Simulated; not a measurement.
# Li4Dy4Cl8, r2SCAN: a self-consistent calculation at fixed positions

Program: an electronic-structure code (development build), plane waves with its own PAW datasets. The cell is a known structure type with other elements put in, then strained and with its atoms displaced. It was generated, and needn't be a real material.

## Input

Lengths are in Å, energies in eV and positions fractional. Keys for the starting density, mixing and convergence are left out.

```yaml
crystal:
  lattice:
    - [7.37862, 0.012697, 0.013409]
    - [0.012605, 7.281975, -0.018457]
    - [-3.639385, -0.022731, 6.421214]
  atoms:
    - { symbol: Li, position: [0.270816, 0.627548, 0.014462] }
    - { symbol: Li, position: [0.75182, 0.115298, 0.504136] }
    - { symbol: Li, position: [0.755826, 0.370914, 0.997951] }
    - { symbol: Li, position: [0.254929, 0.881628, 0.513484] }
    - { symbol: Dy, position: [0.251577, 0.128495, 0.007156] }
    - { symbol: Dy, position: [0.76932, 0.627032, 0.506957] }
    - { symbol: Dy, position: [0.758124, 0.879838, 0.014655] }
    - { symbol: Dy, position: [0.24637, 0.370244, 0.506047] }
    - { symbol: Cl, position: [0.99795, 0.14254, 0.179926] }
    - { symbol: Cl, position: [0.988794, 0.627876, 0.291102] }
    - { symbol: Cl, position: [0.00076, 0.849704, 0.803817] }
    - { symbol: Cl, position: [0.010385, 0.349954, 0.699437] }
    - { symbol: Cl, position: [0.446162, 0.08335, 0.748062] }
    - { symbol: Cl, position: [0.566603, 0.619209, 0.761196] }
    - { symbol: Cl, position: [0.557228, 0.909032, 0.25449] }
    - { symbol: Cl, position: [0.451414, 0.408286, 0.260868] }
kpoints:
  mp_grid: { grid: [3, 3, 3], shift: [0.5, 0.5, 0.5] }
magnetization:
  spin_polarized: false
scf:
  occupations: { method: fermi_dirac }
  lower_state_search: standard
hamiltonian:
  pseudopotentials: { kind: paw }
  xc: r2scan
basis:
  ecutwfc: 500
```

## Result

- Free energy: -51967.0697 eV per cell, -3247.9419 eV per atom (its zero depends on the PAW datasets)
- Energy extrapolated to zero smearing: -51966.3822 eV per cell
- Valence electrons: 148
- k-points at the start of the run: 14
- Spin: not polarised

Electrons near each atom are the smooth valence density's integral over a sphere (radii in Å: Li 1.40, Dy 1.40, Cl 1.28). The spheres may overlap, only waves up to 11 Å⁻¹ are summed, and the values aren't ionic charges.

| Atom | Electrons |
|---|---|
| Li 1 | 2.62 |
| Li 2 | 2.67 |
| Li 3 | 2.62 |
| Li 4 | 2.69 |
| Dy 5 | 18.08 |
| Dy 6 | 18.08 |
| Dy 7 | 18.14 |
| Dy 8 | 18.05 |
| Cl 9 | 6.39 |
| Cl 10 | 6.36 |
| Cl 11 | 6.35 |
| Cl 12 | 6.37 |
| Cl 13 | 6.36 |
| Cl 14 | 6.34 |
| Cl 15 | 6.36 |
| Cl 16 | 6.34 |

Long-wave Fourier components of the smooth valence density, as its integral over the cell times exp(-iG·r), in electrons:

| h k l | d, Å | Re | Im |
|---|---|---|---|
| 0 1 0 | 7.282 | 1.34 | -0.16 |
| 0 0 1 | 6.428 | 0.85 | -0.77 |
| 1 0 0 | 6.426 | 4.47 | 0.71 |
| 1 0 -1 | 6.373 | -2.05 | -0.01 |
| 0 1 -1 | 4.831 | 43.8 | 0.91 |
| 1 1 0 | 4.819 | -46.9 | 0.75 |
| 1 -1 0 | 4.817 | 42.7 | -0.18 |
| 1 1 -1 | 4.809 | 0.44 | -0.25 |
| 0 1 1 | 4.807 | 42.7 | -1.06 |
| 1 -1 -1 | 4.782 | 0.17 | 2.04 |
| 1 0 1 | 3.721 | 0.43 | 0.56 |
| 1 0 -2 | 3.690 | 4.89 | 1.83 |
| 2 0 -1 | 3.689 | -1.08 | -1.19 |
| 0 2 0 | 3.641 | 1.59 | -0.51 |

This state isn't known to be the ground state.
